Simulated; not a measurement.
# O3TiLa, r2SCAN: a self-consistent calculation at fixed positions

Program: an electronic-structure code (development build), plane waves with its own PAW datasets. The cell is disordered. It was generated, and needn't be a real material.

## Input

Lengths are in Å, energies in eV and positions fractional. Keys for the starting density, mixing and convergence are left out.

```yaml
crystal:
  lattice:
    - [4.194583, 0.156555, 0.388759]
    - [0.270031, 3.926301, -0.280842]
    - [-0.096472, 0.321948, 3.780819]
  atoms:
    - { symbol: O, position: [0.671715, 0.451446, 0.449536] }
    - { symbol: O, position: [0.100245, 0.953009, 0.231843] }
    - { symbol: O, position: [0.864734, 0.101657, 0.54921] }
    - { symbol: Ti, position: [0.619171, 0.07677, 0.06027] }
    - { symbol: La, position: [0.142905, 0.568502, 0.736296] }
kpoints:
  mp_grid: { grid: [4, 5, 5], shift: [0.0, 0.0, 0.5] }
magnetization:
  spin_polarized: false
scf:
  occupations: { method: fermi_dirac }
  lower_state_search: "off"
hamiltonian:
  pseudopotentials: { kind: paw }
  xc: r2scan
basis:
  ecutwfc: 500
```

## Result

- Free energy: -10471.0741 eV per cell, -2094.2148 eV per atom (its zero depends on the PAW datasets)
- Energy extrapolated to zero smearing: -10471.0020 eV per cell
- Valence electrons: 41
- k-points at the start of the run: 51
- Spin: not polarised

Electrons near each atom are the smooth valence density's integral over a sphere (radii in Å: O 0.95, Ti 1.40, La 1.40). The spheres may overlap, only waves up to 11 Å⁻¹ are summed, and the values aren't ionic charges.

| Atom | Electrons |
|---|---|
| O 1 | 5.71 |
| O 2 | 5.75 |
| O 3 | 5.82 |
| Ti 4 | 11.03 |
| La 5 | 8.47 |

Long-wave Fourier components of the smooth valence density, as its integral over the cell times exp(-iG·r), in electrons:

| h k l | d, Å | Re | Im |
|---|---|---|---|
| 1 0 0 | 4.185 | 2.41 | 6.52 |
| 0 1 0 | 3.926 | 6.36 | -4.49 |
| 0 0 1 | 3.786 | -1.35 | -2.49 |
| 1 1 0 | 3.014 | 8.31 | 7.20 |
| 1 0 1 | 2.909 | -2.95 | 0.13 |
| 1 -1 0 | 2.733 | -5.83 | -0.07 |
| 0 1 1 | 2.732 | 6.04 | -6.37 |
| 0 1 -1 | 2.719 | 7.90 | 7.50 |
| 1 0 -1 | 2.716 | -7.15 | -4.30 |
| 1 1 1 | 2.422 | -10.0 | 3.56 |
| 1 1 -1 | 2.299 | -4.53 | 9.33 |
| 1 -1 1 | 2.261 | -11.0 | -1.16 |
| 1 -1 -1 | 2.174 | -0.17 | 2.63 |
| 2 0 0 | 2.092 | -1.20 | -9.29 |

This state isn't known to be the ground state.
